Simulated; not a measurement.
# ScPb3, r2SCAN: a self-consistent calculation at fixed positions

Program: an electronic-structure code (development build), plane waves with its own PAW datasets. The cell is a known structure type with other elements put in, then strained and with its atoms displaced. It was generated, and needn't be a real material.

## Input

Lengths are in Å, energies in eV and positions fractional. Keys for the starting density, mixing and convergence are left out.

```yaml
crystal:
  lattice:
    - [4.781949, -0.078857, 0.106805]
    - [-0.078857, 4.69132, -0.039031]
    - [0.106805, -0.039031, 4.662953]
  atoms:
    - { symbol: Sc, position: [0.993594, 0.011513, 0.983646] }
    - { symbol: Pb, position: [0.866435, 0.480881, 0.50492] }
    - { symbol: Pb, position: [0.509376, 0.988828, 0.501801] }
    - { symbol: Pb, position: [0.49806, 0.502401, 0.999486] }
kpoints:
  mp_grid: { grid: [4, 4, 4], shift: [0.0, 0.0, 0.5] }
magnetization:
  spin_polarized: false
scf:
  occupations: { method: fermi_dirac }
  lower_state_search: "off"
hamiltonian:
  pseudopotentials: { kind: paw }
  xc: r2scan
basis:
  ecutwfc: 500
```

## Result

- Free energy: -37902.7697 eV per cell, -9475.6924 eV per atom (its zero depends on the PAW datasets)
- Energy extrapolated to zero smearing: -37902.7286 eV per cell
- Valence electrons: 53
- k-points at the start of the run: 32
- Spin: not polarised

Electrons near each atom are the smooth valence density's integral over a sphere (radii in Å: Sc 1.40, Pb 1.40). The spheres may overlap, only waves up to 11 Å⁻¹ are summed, and the values aren't ionic charges.

| Atom | Electrons |
|---|---|
| Sc 1 | 9.32 |
| Pb 2 | 12.23 |
| Pb 3 | 12.19 |
| Pb 4 | 12.18 |

Long-wave Fourier components of the smooth valence density, as its integral over the cell times exp(-iG·r), in electrons:

| h k l | d, Å | Re | Im |
|---|---|---|---|
| 1 0 0 | 4.776 | -5.76 | 8.71 |
| 0 1 0 | 4.689 | -2.17 | -0.98 |
| 0 0 1 | 4.659 | -2.22 | 1.34 |
| 1 0 1 | 3.412 | 0.89 | -5.84 |
| 1 -1 0 | 3.402 | 0.48 | -3.44 |
| 0 1 -1 | 3.331 | -1.73 | -0.50 |
| 1 1 0 | 3.293 | 1.89 | -7.05 |
| 0 1 1 | 3.280 | -1.56 | 0.55 |
| 1 0 -1 | 3.263 | 1.29 | -7.08 |
| 1 -1 1 | 2.806 | 25.1 | 4.96 |
| 1 1 1 | 2.715 | 23.1 | 5.78 |
| 1 -1 -1 | 2.693 | 23.7 | 3.97 |
| 1 1 -1 | 2.664 | 22.2 | 4.82 |
| 2 0 0 | 2.388 | 15.5 | 5.53 |

This state isn't known to be the ground state.
